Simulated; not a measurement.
# La2Al2S4F2, r2SCAN: a self-consistent calculation at fixed positions

Program: an electronic-structure code (development build), plane waves with its own PAW datasets. The cell is a known structure type with other elements put in, then strained and with its atoms displaced. It was generated, and needn't be a real material.

## Input

Lengths are in Å, energies in eV and positions fractional. Keys for the starting density, mixing and convergence are left out.

```yaml
crystal:
  lattice:
    - [3.845032, 0.050583, -0.025381]
    - [0.050368, 4.012122, 0.057846]
    - [-0.078866, 0.180513, 12.255501]
  atoms:
    - { symbol: La, position: [0.23563, 0.27657, 0.084902] }
    - { symbol: La, position: [0.745319, 0.744719, 0.899928] }
    - { symbol: Al, position: [0.240977, 0.210233, 0.608825] }
    - { symbol: Al, position: [0.750518, 0.709554, 0.400465] }
    - { symbol: S, position: [0.258001, 0.264206, 0.429733] }
    - { symbol: S, position: [0.789584, 0.794553, 0.580287] }
    - { symbol: S, position: [0.183971, 0.200004, 0.792426] }
    - { symbol: S, position: [0.769654, 0.731058, 0.20904] }
    - { symbol: F, position: [0.69535, 0.282135, 0.999024] }
    - { symbol: F, position: [0.262284, 0.800004, 0.996975] }
kpoints:
  mp_grid: { grid: [5, 5, 2], shift: [0.0, 0.5, 0.0] }
magnetization:
  spin_polarized: false
scf:
  occupations: { method: methfessel_paxton, width: 0.0113 }
  lower_state_search: "off"
hamiltonian:
  pseudopotentials: { kind: paw }
  xc: r2scan
basis:
  ecutwfc: 500
```

## Result

- Free energy: -18864.5677 eV per cell, -1886.4568 eV per atom (its zero depends on the PAW datasets)
- Energy extrapolated to zero smearing: -18864.5677 eV per cell
- Valence electrons: 66
- k-points at the start of the run: 26
- Spin: not polarised

Electrons near each atom are the smooth valence density's integral over a sphere (radii in Å: La 1.40, Al 1.40, S 1.32, F 0.96). The spheres may overlap, only waves up to 11 Å⁻¹ are summed, and the values aren't ionic charges.

| Atom | Electrons |
|---|---|
| La 1 | 8.49 |
| La 2 | 8.44 |
| Al 3 | 2.18 |
| Al 4 | 2.02 |
| S 5 | 5.42 |
| S 6 | 5.44 |
| S 7 | 5.48 |
| S 8 | 5.38 |
| F 9 | 6.93 |
| F 10 | 6.90 |

Long-wave Fourier components of the smooth valence density, as its integral over the cell times exp(-iG·r), in electrons:

| h k l | d, Å | Re | Im |
|---|---|---|---|
| 0 0 1 | 12.251 | 19.3 | 1.40 |
| 0 0 2 | 6.125 | 17.7 | 0.62 |
| 0 0 3 | 4.084 | 4.10 | 0.33 |
| 0 1 0 | 4.010 | 0.88 | -0.04 |
| 0 1 1 | 3.844 | -2.14 | 2.71 |
| 1 0 0 | 3.844 | 0.72 | -0.14 |
| 0 1 -1 | 3.778 | 0.60 | -3.02 |
| 1 0 -1 | 3.682 | -0.92 | -1.55 |
| 1 0 1 | 3.653 | -3.59 | 0.74 |
| 0 1 2 | 3.401 | -2.06 | -1.47 |
| 0 1 -2 | 3.311 | 1.70 | -1.40 |
| 1 0 -2 | 3.276 | -1.65 | -0.79 |
| 1 0 2 | 3.236 | -4.76 | -2.50 |
| 0 0 4 | 3.063 | 5.78 | -0.26 |

This state isn't known to be the ground state.
